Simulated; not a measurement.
# O4Na6Ag2, r2SCAN: a self-consistent calculation at fixed positions

Program: an electronic-structure code (development build), plane waves with its own PAW datasets. The cell is strained, with displaced atoms. It was generated, and needn't be a real material.

## Input

Lengths are in Å, energies in eV and positions fractional. Keys for the starting density, mixing and convergence are left out.

```yaml
crystal:
  lattice:
    - [0.020991, -0.101725, 5.848598]
    - [5.457717, -0.088118, 0.019351]
    - [2.630245, 5.54989, -3.0084]
  atoms:
    - { symbol: O, position: [0.134139, 0.13874, 0.271312] }
    - { symbol: O, position: [0.865958, 0.866175, 0.736787] }
    - { symbol: O, position: [0.354977, 0.405456, 0.719002] }
    - { symbol: O, position: [0.631741, 0.588887, 0.265626] }
    - { symbol: Na, position: [0.247116, 0.496007, 0.994679] }
    - { symbol: Na, position: [0.749756, 0.495651, 0.004514] }
    - { symbol: Ag, position: [0.021198, 0.991539, 0.020618] }
    - { symbol: Ag, position: [0.521941, 0.981653, 0.016285] }
    - { symbol: Na, position: [0.481796, 0.75549, 0.466457] }
    - { symbol: Na, position: [0.015373, 0.253164, 0.511619] }
    - { symbol: Na, position: [0.502762, 0.239429, 0.523688] }
    - { symbol: Na, position: [0.982336, 0.763607, 0.465407] }
kpoints:
  mp_grid: { grid: [4, 4, 3], shift: [0.5, 0.0, 0.5] }
magnetization:
  spin_polarized: false
scf:
  occupations: { method: fermi_dirac }
  lower_state_search: "off"
hamiltonian:
  pseudopotentials: { kind: paw }
  xc: r2scan
basis:
  ecutwfc: 500
```

## Result

- Free energy: -26417.0864 eV per cell, -2201.4239 eV per atom (its zero depends on the PAW datasets)
- Energy extrapolated to zero smearing: -26417.0863 eV per cell
- Valence electrons: 116
- k-points at the start of the run: 24
- Spin: not polarised

Electrons near each atom are the smooth valence density's integral over a sphere (radii in Å: O 0.95, Na 1.40, Ag 1.40). The spheres may overlap, only waves up to 11 Å⁻¹ are summed, and the values aren't ionic charges.

| Atom | Electrons |
|---|---|
| O 1 | 5.66 |
| O 2 | 5.59 |
| O 3 | 5.60 |
| O 4 | 5.64 |
| Na 5 | 8.40 |
| Na 6 | 8.40 |
| Ag 7 | 18.28 |
| Ag 8 | 18.16 |
| Na 9 | 8.46 |
| Na 10 | 8.50 |
| Na 11 | 8.48 |
| Na 12 | 8.47 |

Long-wave Fourier components of the smooth valence density, as its integral over the cell times exp(-iG·r), in electrons:

| h k l | d, Å | Re | Im |
|---|---|---|---|
| 0 0 1 | 5.538 | 14.6 | -5.44 |
| 1 0 -1 | 5.245 | -0.33 | 2.07 |
| 1 0 0 | 5.099 | 0.33 | -0.89 |
| 0 1 0 | 4.957 | 15.8 | 2.00 |
| 0 1 1 | 4.833 | 18.4 | -0.46 |
| 1 1 0 | 4.001 | -1.01 | -0.65 |
| 1 -1 -1 | 3.976 | -0.09 | 1.25 |
| 1 1 -1 | 3.318 | 20.9 | 0.02 |
| 1 -1 0 | 3.230 | 19.2 | 1.30 |
| 1 -1 -2 | 3.230 | -17.1 | 1.74 |
| 1 1 1 | 3.174 | -19.2 | -1.93 |
| 1 0 -2 | 3.171 | -0.32 | -1.71 |
| 0 1 -1 | 3.104 | 8.86 | 5.41 |
| 1 0 1 | 3.075 | 0.78 | 0.63 |

This state isn't known to be the ground state.
